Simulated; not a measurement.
# S8B4Ba2, PBE: a self-consistent calculation at fixed positions

Program: an electronic-structure code (development build), plane waves with its own PAW datasets. The cell is strained, with displaced atoms. It was generated, and needn't be a real material.

## Input

Lengths are in Å, energies in eV and positions fractional. Keys for the starting density, mixing and convergence are left out.

```yaml
crystal:
  lattice:
    - [6.300136, -0.269149, 0.115919]
    - [3.467943, -7.743583, -0.051999]
    - [1.946699, -0.166247, -5.611627]
  atoms:
    - { symbol: S, position: [0.28922, 0.012195, 0.754684] }
    - { symbol: S, position: [0.342227, 0.968992, 0.23041] }
    - { symbol: B, position: [0.833093, 0.726325, 0.6581] }
    - { symbol: B, position: [0.573402, 0.266146, 0.156555] }
    - { symbol: B, position: [0.419215, 0.038754, 0.943648] }
    - { symbol: B, position: [0.481266, 0.949051, 0.424784] }
    - { symbol: S, position: [0.438061, 0.310178, 0.912534] }
    - { symbol: S, position: [0.712651, 0.723663, 0.468182] }
    - { symbol: Ba, position: [0.902889, 0.294242, 0.536411] }
    - { symbol: Ba, position: [0.19189, 0.711455, 0.036065] }
    - { symbol: S, position: [0.685973, 0.086038, 0.373398] }
    - { symbol: S, position: [0.752029, 0.894642, 0.837868] }
    - { symbol: S, position: [0.153294, 0.574442, 0.582165] }
    - { symbol: S, position: [0.679764, 0.45355, 0.085717] }
kpoints:
  mp_grid: { grid: [4, 3, 3], shift: [0.0, 0.5, 0.5] }
magnetization:
  spin_polarized: false
scf:
  occupations: { method: fermi_dirac, width: 0.0276 }
  lower_state_search: "off"
hamiltonian:
  pseudopotentials: { kind: paw }
  xc: pbe
basis:
  ecutwfc: 420
```

## Result

- Free energy: -19747.2401 eV per cell, -1410.5171 eV per atom (its zero depends on the PAW datasets)
- Energy extrapolated to zero smearing: -19747.2401 eV per cell
- Valence electrons: 80
- k-points at the start of the run: 19
- Spin: not polarised

Electrons near each atom are the smooth valence density's integral over a sphere (radii in Å: S 1.32, B 1.15, Ba 1.40). The spheres may overlap, only waves up to 11 Å⁻¹ are summed, and the values aren't ionic charges.

| Atom | Electrons |
|---|---|
| S 1 | 5.88 |
| S 2 | 6.15 |
| B 3 | 4.04 |
| B 4 | 3.15 |
| B 5 | 3.75 |
| B 6 | 3.71 |
| S 7 | 5.51 |
| S 8 | 6.07 |
| Ba 9 | 7.37 |
| Ba 10 | 7.41 |
| S 11 | 5.56 |
| S 12 | 5.86 |
| S 13 | 5.52 |
| S 14 | 5.43 |

Long-wave Fourier components of the smooth valence density, as the integral over the cell of the density times exp(-iG·r), in electrons:

| h k l | d, Å | Re | Im |
|---|---|---|---|
| 0 1 0 | 7.586 | 6.52 | 2.60 |
| 1 1 0 | 5.701 | -4.60 | 2.39 |
| 0 0 1 | 5.644 | -0.54 | 1.97 |
| 1 0 0 | 5.434 | -7.28 | 2.88 |
| 1 1 1 | 4.812 | 5.95 | 0.22 |
| 0 1 1 | 4.597 | -2.26 | 0.24 |
| 1 0 1 | 4.578 | -6.67 | -3.80 |
| 0 1 -1 | 4.463 | 1.02 | 0.93 |
| 1 2 0 | 4.003 | -13.8 | -10.6 |
| 0 2 0 | 3.793 | -0.27 | 1.82 |
| 1 -1 0 | 3.734 | -11.0 | -6.49 |
| 1 2 1 | 3.691 | 1.91 | 4.56 |
| 1 1 -1 | 3.511 | 9.85 | 9.87 |
| 1 0 -1 | 3.475 | -9.23 | -12.2 |

This state isn't known to be the ground state.
